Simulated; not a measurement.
# Pb2Ti2O6, PBE +U: a self-consistent calculation at fixed positions

Program: an electronic-structure code (development build), plane waves with its own PAW datasets. The cell matches entry 2107531 of the Crystallography Open Database, at 1.014 times its volume per atom.

## Input

Lengths are in Å, energies in eV and positions fractional. Keys for the starting density, mixing and convergence are left out.

```yaml
crystal:
  lattice:
    - [3.98259691, 0.0, 3.98259691]
    - [0.0, 3.98259691, 0.0]
    - [3.98259691, 0.0, -3.98259691]
  atoms:
    - { symbol: Pb, position: [0.0, 0.0, 0.0] }
    - { symbol: Pb, position: [0.5, 0.0, 0.5] }
    - { symbol: Ti, position: [0.0, 0.5, 0.5] }
    - { symbol: Ti, position: [0.5, 0.5, 0.0] }
    - { symbol: O, position: [0.25, 0.5, 0.75] }
    - { symbol: O, position: [0.75, 0.5, 0.25] }
    - { symbol: O, position: [0.0, 0.0, 0.5] }
    - { symbol: O, position: [0.5, 0.0, 0.0] }
    - { symbol: O, position: [0.25, 0.5, 0.25] }
    - { symbol: O, position: [0.75, 0.5, 0.75] }
kpoints:
  mp_grid: { grid: [3, 5, 3], shift: [0.0, 0.0, 0.0] }
magnetization:
  spin_polarized: true
scf:
  occupations: { method: methfessel_paxton, width: 0.0233 }
hamiltonian:
  pseudopotentials: { kind: paw }
  xc: pbe
  hubbard: { projectors: atomic, sites: [{ species: Ti, l: d, u_eff: 6.69 }] }
basis:
  ecutwfc: 420
```

## Result

- Free energy: -32209.7678 eV per cell, -3220.9768 eV per atom (its zero depends on the PAW datasets)
- Energy extrapolated to zero smearing: -32209.7678 eV per cell
- Valence electrons: 88
- k-points at the start of the run: 9
- Spin: collinear, with every site's spin moment under 0.01 μB

Electrons near each atom are the smooth valence density's integral over a sphere (radii in Å: Pb 1.40, Ti 1.40, O 0.95). The spheres may overlap, only waves up to 11 Å⁻¹ are summed, and the values aren't ionic charges.

| Atom | Electrons |
|---|---|
| Pb 1 | 11.76 |
| Pb 2 | 11.76 |
| Ti 3 | 11.61 |
| Ti 4 | 11.61 |
| O 5 | 5.69 |
| O 6 | 5.69 |
| O 7 | 5.70 |
| O 8 | 5.70 |
| O 9 | 5.69 |
| O 10 | 5.69 |

Long-wave Fourier components of the smooth valence density, as its integral over the cell times exp(-iG·r), in electrons:

| h k l | d, Å | Re | Im |
|---|---|---|---|
| 1 0 1 | 3.983 | -8.57 | 0.00 |
| 0 1 0 | 3.983 | -8.57 | 0.00 |
| 1 0 -1 | 3.983 | -8.57 | 0.00 |
| 2 0 0 | 2.816 | 18.7 | 0.00 |
| 0 0 2 | 2.816 | 18.7 | 0.00 |
| 1 1 1 | 2.816 | 18.7 | 0.00 |
| 1 1 -1 | 2.816 | 18.7 | 0.00 |
| 1 -1 1 | 2.816 | 18.7 | 0.00 |
| 1 -1 -1 | 2.816 | 18.7 | 0.00 |
| 2 1 0 | 2.299 | 21.3 | 0.00 |
| 2 -1 0 | 2.299 | 21.3 | 0.00 |
| 0 1 2 | 2.299 | 21.3 | 0.00 |
| 0 1 -2 | 2.299 | 21.3 | 0.00 |
| 2 0 2 | 1.991 | 36.1 | 0.00 |

This state isn't known to be the ground state.
